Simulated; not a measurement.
# Os2Si2La, r2SCAN +U: a self-consistent calculation at fixed positions

Program: an electronic-structure code (development build), plane waves with its own PAW datasets. The cell is a slab in vacuum. It was generated, and needn't be a real material.

## Input

Lengths are in Å, energies in eV and positions fractional. Keys for the starting density, mixing and convergence are left out.

```yaml
crystal:
  lattice:
    - [4.283808, 0.0, 0.0]
    - [2.136311, 5.56399, 0.0]
    - [0.0, 0.0, 11.636923]
  atoms:
    - { symbol: Os, position: [0.258708, 0.536676, 0.015092] }
    - { symbol: Os, position: [0.670936, 0.679945, 0.182992] }
    - { symbol: Si, position: [0.272596, 0.477521, 0.206499] }
    - { symbol: Si, position: [0.498198, 0.994625, 0.313093] }
    - { symbol: La, position: [0.974889, 0.107103, 0.107682] }
kpoints:
  mp_grid: { grid: [5, 3, 1], shift: [0.5, 0.5, 0.0] }
magnetization:
  spin_polarized: false
scf:
  occupations: { method: cold, width: 0.1977 }
  lower_state_search: "off"
hamiltonian:
  pseudopotentials: { kind: paw }
  xc: r2scan
  hubbard:
    projectors: all-electron-ortho-atomic
    sites: [{ species: Os, l: d, u_eff: 3.57 }]
basis:
  ecutwfc: 500
```

## Result

- Free energy: -30325.8379 eV per cell, -6065.1676 eV per atom (its zero depends on the PAW datasets)
- Energy extrapolated to zero smearing: -30325.8278 eV per cell
- Valence electrons: 51
- k-points at the start of the run: 8
- Spin: not polarised

Electrons near each atom are the smooth valence density's integral over a sphere (radii in Å: Os 1.40, Si 1.40, La 1.40). The spheres may overlap, only waves up to 11 Å⁻¹ are summed, and the values aren't ionic charges.

| Atom | Electrons |
|---|---|
| Os 1 | 14.74 |
| Os 2 | 14.95 |
| Si 3 | 3.69 |
| Si 4 | 3.11 |
| La 5 | 8.09 |

Eigenvalues of the Hubbard occupation matrices (for one spin):

- Os 1 5d: 0.36 0.73 0.82 0.87 0.91
- Os 2 5d: 0.61 0.69 0.76 0.77 0.85

Long-wave Fourier components of the smooth valence density, as its integral over the cell times exp(-iG·r), in electrons:

| h k l | d, Å | Re | Im |
|---|---|---|---|
| 0 0 1 | 11.637 | 29.0 | -28.8 |
| 0 0 2 | 5.819 | 1.62 | -20.3 |
| 0 1 0 | 5.564 | -12.9 | 10.3 |
| 0 1 1 | 5.020 | -4.07 | 7.05 |
| 0 1 -1 | 5.020 | -20.1 | 1.26 |
| 0 1 2 | 4.021 | -2.11 | -1.29 |
| 0 1 -2 | 4.021 | -11.2 | -8.78 |
| 1 0 0 | 3.999 | -2.68 | -2.32 |
| 1 1 0 | 3.997 | -0.56 | 0.70 |
| 0 0 3 | 3.879 | -2.11 | -3.26 |
| 1 0 1 | 3.782 | 8.60 | -3.55 |
| 1 0 -1 | 3.782 | -4.82 | -10.3 |
| 1 1 1 | 3.780 | -2.61 | 9.78 |
| 1 1 -1 | 3.780 | 11.9 | 1.11 |

This state isn't known to be the ground state.
